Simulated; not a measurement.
# O4W2K2, r2SCAN: a self-consistent calculation at fixed positions

Program: an electronic-structure code (development build), plane waves with its own PAW datasets. The cell is a known structure type with other elements put in, at an estimated volume. It was generated, and needn't be a real material.

## Input

Lengths are in Å, energies in eV and positions fractional. Keys for the starting density, mixing and convergence are left out.

```yaml
crystal:
  lattice:
    - [3.68736918, 3.72129344, 0.0]
    - [3.68736918, -3.72129344, 0.0]
    - [3.21983701, 0.0, -4.61552488]
  atoms:
    - { symbol: O, position: [0.538, 0.906, 0.726] }
    - { symbol: O, position: [0.094, 0.462, 0.774] }
    - { symbol: O, position: [0.462, 0.094, 0.274] }
    - { symbol: O, position: [0.906, 0.538, 0.226] }
    - { symbol: W, position: [0.1447, 0.8553, 0.75] }
    - { symbol: W, position: [0.8553, 0.1447, 0.25] }
    - { symbol: K, position: [0.6166, 0.3834, 0.75] }
    - { symbol: K, position: [0.3834, 0.6166, 0.25] }
kpoints:
  mp_grid: { grid: [4, 4, 4], shift: [0.5, 0.5, 0.0] }
magnetization:
  spin_polarized: false
scf:
  occupations: { method: gaussian, width: 0.1249 }
  lower_state_search: "off"
hamiltonian:
  pseudopotentials: { kind: paw }
  xc: r2scan
basis:
  ecutwfc: 500
```

## Result

- Free energy: -26150.9499 eV per cell, -3268.8687 eV per atom (its zero depends on the PAW datasets)
- Energy extrapolated to zero smearing: -26150.9309 eV per cell
- Valence electrons: 70
- k-points at the start of the run: 22
- Spin: not polarised

Electrons near each atom are the smooth valence density's integral over a sphere (radii in Å: O 0.95, W 1.40, K 1.40). The spheres may overlap, only waves up to 11 Å⁻¹ are summed, and the values aren't ionic charges.

| Atom | Electrons |
|---|---|
| O 1 | 5.66 |
| O 2 | 5.66 |
| O 3 | 5.66 |
| O 4 | 5.66 |
| W 5 | 12.20 |
| W 6 | 12.20 |
| K 7 | 7.99 |
| K 8 | 7.99 |

Long-wave Fourier components of the smooth valence density, as its integral over the cell times exp(-iG·r), in electrons:

| h k l | d, Å | Re | Im |
|---|---|---|---|
| 0 1 0 | 4.694 | 1.11 | 0.00 |
| 1 0 0 | 4.694 | 1.11 | 0.00 |
| 0 1 1 | 4.413 | -12.9 | 0.00 |
| 1 0 1 | 4.413 | 12.9 | 0.00 |
| 1 -1 0 | 3.721 | -16.6 | 0.00 |
| 1 1 0 | 3.024 | 8.21 | 0.00 |
| 1 -1 1 | 2.897 | 10.2 | 0.00 |
| 1 -1 -1 | 2.897 | -10.2 | 0.00 |
| 1 1 2 | 2.740 | -8.74 | 0.00 |
| 0 1 -1 | 2.739 | 4.59 | 0.00 |
| 1 0 -1 | 2.739 | -4.59 | 0.00 |
| 0 2 1 | 2.612 | -31.1 | 0.00 |
| 2 0 1 | 2.612 | 31.1 | 0.00 |
| 0 1 2 | 2.572 | 2.44 | 0.00 |

This state isn't known to be the ground state.
